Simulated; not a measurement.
# S5P2Hg2, B3LYP: a self-consistent calculation at fixed positions

Program: an electronic-structure code (development build), plane waves with its own PAW datasets. The cell is a crystal's, with a point defect. It was generated, and needn't be a real material.

## Input

Lengths are in Å, energies in eV and positions fractional. Keys for the starting density, mixing and convergence are left out.

```yaml
crystal:
  lattice:
    - [6.424999, -0.005851, 0.088976]
    - [-3.13973, 5.598958, -0.036069]
    - [-1.885016, -1.99234, 6.760066]
  atoms:
    - { symbol: S, position: [0.100165, 0.340756, 0.193138] }
    - { symbol: S, position: [0.953524, 0.685727, 0.799466] }
    - { symbol: S, position: [0.284596, 0.2494, 0.726886] }
    - { symbol: S, position: [0.504517, 0.157367, 0.303562] }
    - { symbol: S, position: [0.513296, 0.864201, 0.702146] }
    - { symbol: P, position: [0.482163, 0.416299, 0.368146] }
    - { symbol: P, position: [0.562655, 0.536341, 0.668111] }
    - { symbol: Hg, position: [0.855941, 0.250834, 0.676115] }
    - { symbol: Hg, position: [0.111085, 0.73311, 0.339485] }
kpoints:
  mp_grid: { grid: [2, 2, 2], shift: [0, 0, 0] }
magnetization:
  spin_polarized: false
scf:
  occupations: { method: fermi_dirac }
hamiltonian:
  pseudopotentials: { kind: paw }
  xc: b3lyp
basis:
  ecutwfc: 420
```

## Result

The hybrid ran on the mesh above. Its free energy and density were then corrected to a 4×4×3 mesh, by adding the change that a BLYP run showed between the two meshes.

- Free energy: -33710.1400 eV per cell, -3745.5711 eV per atom (its zero depends on the PAW datasets)
- Valence electrons: 80
- k-points at the start of the run: 8
- Spin: not polarised

Electrons near each atom are the smooth valence density's integral over a sphere (radii in Å: S 1.32, P 1.39, Hg 1.40). The spheres may overlap, only waves up to 11 Å⁻¹ are summed, and the values aren't ionic charges.

| Atom | Electrons |
|---|---|
| S 1 | 5.21 |
| S 2 | 5.33 |
| S 3 | 5.40 |
| S 4 | 5.77 |
| S 5 | 5.28 |
| P 6 | 5.56 |
| P 7 | 5.29 |
| Hg 8 | 18.54 |
| Hg 9 | 18.43 |

Long-wave Fourier components of the smooth valence density, as its integral over the cell times exp(-iG·r), in electrons:

| h k l | d, Å | Re | Im |
|---|---|---|---|
| 0 0 1 | 6.788 | -22.8 | 6.43 |
| 1 -1 0 | 5.526 | -20.0 | -4.43 |
| 0 1 0 | 5.371 | -7.05 | -5.72 |
| 1 0 0 | 5.248 | 14.6 | -2.06 |
| 1 0 -1 | 5.104 | 19.6 | 1.60 |
| 0 1 -1 | 4.941 | -15.6 | -1.69 |
| 1 -1 -1 | 4.462 | 25.3 | 0.98 |
| 1 -1 1 | 4.128 | -6.62 | 4.93 |
| 0 1 1 | 3.733 | 17.2 | 1.63 |
| 1 0 1 | 3.589 | -21.3 | -2.18 |
| 1 0 -2 | 3.453 | -22.3 | -2.02 |
| 0 0 2 | 3.394 | -28.0 | 0.86 |
| 0 1 -2 | 3.321 | 23.7 | 5.91 |
| 1 1 -1 | 3.230 | -29.4 | -2.63 |

This state isn't known to be the ground state.
